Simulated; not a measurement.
# Nb2P2, PBE: a self-consistent calculation at fixed positions

Program: an electronic-structure code (development build), plane waves with its own PAW datasets. The cell matches entry 9008973 of the Crystallography Open Database, at 1.002 times its volume per atom.

## Input

Lengths are in Å, energies in eV and positions fractional. Keys for the starting density, mixing and convergence are left out.

```yaml
crystal:
  lattice:
    - [0.0, 3.326865, 0.0]
    - [3.326865, 0.0, 0.0]
    - [1.663433, 1.663433, -5.693192]
  atoms:
    - { symbol: Nb, position: [0.0, 0.0, 0.0] }
    - { symbol: Nb, position: [0.75, 0.25, 0.5] }
    - { symbol: P, position: [0.5, 0.5, 0.0] }
    - { symbol: P, position: [0.25, 0.75, 0.5] }
kpoints:
  mp_grid: { grid: [6, 6, 3], shift: [0.5, 0.5, 0.5] }
magnetization:
  spin_polarized: false
scf:
  occupations: { method: fermi_dirac }
  lower_state_search: "off"
hamiltonian:
  pseudopotentials: { kind: paw }
  xc: pbe
basis:
  ecutwfc: 420
```

## Result

- Free energy: -10616.7953 eV per cell, -2654.1988 eV per atom (its zero depends on the PAW datasets)
- Energy extrapolated to zero smearing: -10616.7401 eV per cell
- Valence electrons: 36
- k-points at the start of the run: 33
- Spin: not polarised

Electrons near each atom are the smooth valence density's integral over a sphere (radii in Å: Nb 1.40, P 1.39). The spheres may overlap, only waves up to 11 Å⁻¹ are summed, and the values aren't ionic charges.

| Atom | Electrons |
|---|---|
| Nb 1 | 11.74 |
| Nb 2 | 11.74 |
| P 3 | 5.17 |
| P 4 | 5.17 |

Long-wave Fourier components of the smooth valence density, as its integral over the cell times exp(-iG·r), in electrons:

| h k l | d, Å | Re | Im |
|---|---|---|---|
| 0 1 0 | 3.193 | 5.26 | -5.26 |
| 0 1 1 | 3.193 | 5.26 | 5.26 |
| 1 0 0 | 3.193 | 5.26 | 5.26 |
| 1 0 1 | 3.193 | 5.26 | -5.26 |
| 0 0 2 | 2.847 | 16.0 | 0.00 |
| 0 1 2 | 2.502 | 4.28 | -4.28 |
| 0 1 -1 | 2.502 | 4.28 | 4.28 |
| 1 0 2 | 2.502 | 4.28 | 4.28 |
| 1 0 -1 | 2.502 | 4.28 | -4.28 |
| 1 1 0 | 2.174 | 9.70 | 0.00 |
| 1 -1 1 | 2.174 | 9.70 | 0.00 |
| 1 -1 -1 | 2.174 | 9.70 | 0.00 |
| 1 1 2 | 2.174 | 9.70 | 0.00 |
| 0 1 3 | 1.879 | 3.06 | 3.06 |

This state isn't known to be the ground state.
